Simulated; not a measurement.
# Mn2Si2, HSE06: a self-consistent calculation at fixed positions

Program: an electronic-structure code (development build), plane waves with its own PAW datasets. The cell is a crystal's, with a point defect. It was generated, and needn't be a real material.

## Input

Lengths are in Å, energies in eV and positions fractional. Keys for the starting density, mixing and convergence are left out.

```yaml
crystal:
  lattice:
    - [0.013434, 3.949285, 0.005648]
    - [4.007181, 0.013434, -0.00102]
    - [2.011557, 1.974444, -4.884408]
  atoms:
    - { symbol: Mn, position: [0.794925, 0.26222, 0.502388], spin: 4.5 }
    - { symbol: Mn, position: [0.296842, 0.706389, 0.440137], spin: 4.5 }
    - { symbol: Si, position: [0.403568, 0.376777, 0.259807] }
    - { symbol: Si, position: [0.584388, 0.592075, 0.751528] }
kpoints:
  mp_grid: { grid: [5, 5, 4], shift: [0, 0, 0] }
magnetization:
  spin_polarized: true
scf:
  occupations: { method: fermi_dirac, width: 0.0793 }
hamiltonian:
  pseudopotentials: { kind: paw }
  xc: hse06
basis:
  ecutwfc: 420
```

## Result

- Free energy: -9064.0784 eV per cell, -2266.0196 eV per atom (its zero depends on the PAW datasets)
- Energy extrapolated to zero smearing: -9064.0613 eV per cell
- Valence electrons: 38
- k-points at the start of the run: 51
- Spin: collinear
- Total spin moment of the cell: about 6.5 μB

Electrons near each atom are the smooth valence density's integral over a sphere (radii in Å: Mn 1.40, Si 1.40). The spheres may overlap, only waves up to 11 Å⁻¹ are summed, and the values aren't ionic charges. The spin moments are the program's own, from other spheres that don't overlap.

| Atom | Electrons | Spin moment, μB |
|---|---|---|
| Mn 1 | 14.71 | 3.41 |
| Mn 2 | 14.92 | 2.91 |
| Si 3 | 4.34 | -0.11 |
| Si 4 | 3.53 | -0.19 |

Long-wave Fourier components of the smooth valence density, as its integral over the cell times exp(-iG·r), in electrons:

| h k l | d, Å | Re | Im |
|---|---|---|---|
| 0 0 1 | 4.887 | -24.9 | -4.51 |
| 0 1 1 | 3.708 | 6.19 | 2.25 |
| 0 1 0 | 3.707 | -6.81 | -0.65 |
| 1 0 0 | 3.665 | -3.00 | -0.16 |
| 1 0 1 | 3.658 | -5.97 | 0.53 |
| 1 1 1 | 2.822 | -16.8 | 0.30 |
| 1 -1 0 | 2.803 | -16.3 | 7.30 |
| 0 1 2 | 2.529 | -7.85 | -4.41 |
| 0 1 -1 | 2.527 | 0.57 | 0.06 |
| 1 0 -1 | 2.517 | 4.14 | -1.59 |
| 1 0 2 | 2.510 | 7.92 | 0.54 |
| 1 1 0 | 2.446 | 17.7 | -3.27 |
| 0 0 2 | 2.443 | 14.7 | 6.01 |
| 1 1 2 | 2.442 | 14.5 | 2.55 |

This state isn't known to be the ground state.
